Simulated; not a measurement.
# La4Te4Cu4Se4Ni, a composed functional: a self-consistent calculation at fixed positions

Program: an electronic-structure code (development build), plane waves with its own PAW datasets. The cell is a crystal's, with a point defect. It was generated, and needn't be a real material.

## Input

Lengths are in Å, energies in eV and positions fractional. Keys for the starting density, mixing and convergence are left out.

```yaml
crystal:
  lattice:
    - [6.561544, -0.272216, 0.216585]
    - [-0.325594, 7.861462, -0.320845]
    - [-0.415269, -0.279633, 7.603909]
  atoms:
    - { symbol: La, position: [0.362722, 0.021281, 0.197814] }
    - { symbol: La, position: [0.664014, 0.533287, 0.257987] }
    - { symbol: La, position: [0.675453, 0.977261, 0.768031] }
    - { symbol: La, position: [0.348212, 0.474712, 0.710668] }
    - { symbol: Te, position: [0.122955, 0.386089, 0.268264] }
    - { symbol: Te, position: [0.874854, 0.898592, 0.228191] }
    - { symbol: Te, position: [0.848653, 0.587869, 0.749882] }
    - { symbol: Te, position: [0.10926, 0.115937, 0.766478] }
    - { symbol: Cu, position: [0.063859, 0.649661, 0.054693] }
    - { symbol: Cu, position: [0.927225, 0.203296, 0.464604] }
    - { symbol: Cu, position: [0.920236, 0.343798, 0.950352] }
    - { symbol: Cu, position: [0.067776, 0.852021, 0.525112] }
    - { symbol: Se, position: [0.609249, 0.237639, 0.000398] }
    - { symbol: Se, position: [0.413701, 0.792336, 0.464931] }
    - { symbol: Se, position: [0.381989, 0.724437, 0.99157] }
    - { symbol: Se, position: [0.589364, 0.214636, 0.485573] }
    - { symbol: Ni, position: [0.962617, 0.098645, 0.082995] }
kpoints:
  mp_grid: { grid: [3, 3, 3], shift: [0.5, 0.5, 0.0] }
magnetization:
  spin_polarized: false
scf:
  occupations: { method: fermi_dirac, width: 0.0514 }
  lower_state_search: "off"
hamiltonian:
  pseudopotentials: { kind: paw }
  xc: { exchange: r2scan, correlation: pbe }
total_charge: 1
basis:
  ecutwfc: 500
```

## Result

- Free energy: -107342.0065 eV per cell, -6314.2357 eV per atom (its zero depends on the PAW datasets)
- Energy extrapolated to zero smearing: -107341.9803 eV per cell
- Valence electrons: 265
- k-points at the start of the run: 14
- Spin: not polarised

Electrons near each atom are the smooth valence density's integral over a sphere (radii in Å: La 1.40, Te 1.40, Cu 1.40, Se 1.40, Ni 1.38). The spheres may overlap, only waves up to 11 Å⁻¹ are summed, and the values aren't ionic charges.

| Atom | Electrons |
|---|---|
| La 1 | 8.26 |
| La 2 | 8.13 |
| La 3 | 8.23 |
| La 4 | 8.11 |
| Te 5 | 14.22 |
| Te 6 | 14.61 |
| Te 7 | 14.18 |
| Te 8 | 14.31 |
| Cu 9 | 18.73 |
| Cu 10 | 18.67 |
| Cu 11 | 18.97 |
| Cu 12 | 18.39 |
| Se 13 | 15.47 |
| Se 14 | 15.21 |
| Se 15 | 15.40 |
| Se 16 | 15.29 |
| Ni 17 | 18.31 |

Long-wave Fourier components of the smooth valence density, as its integral over the cell times exp(-iG·r), in electrons:

| h k l | d, Å | Re | Im |
|---|---|---|---|
| 0 1 0 | 7.824 | 14.8 | -15.9 |
| 0 0 1 | 7.596 | 17.1 | -13.8 |
| 1 0 0 | 6.545 | 54.0 | 9.81 |
| 0 1 -1 | 5.673 | -22.3 | 3.68 |
| 0 1 1 | 5.252 | -19.8 | -13.2 |
| 1 -1 0 | 5.246 | -27.9 | 16.0 |
| 1 0 -1 | 5.025 | 17.9 | 11.2 |
| 1 0 1 | 4.895 | 12.6 | -1.24 |
| 1 1 0 | 4.821 | 38.2 | -11.6 |
| 1 -1 1 | 4.380 | -4.12 | 8.95 |
| 1 -1 -1 | 4.257 | -29.1 | 7.89 |
| 1 1 -1 | 4.199 | -19.5 | 4.18 |
| 1 1 1 | 3.952 | 2.93 | -5.17 |
| 0 2 0 | 3.912 | -38.0 | -13.0 |

This state isn't known to be the ground state.
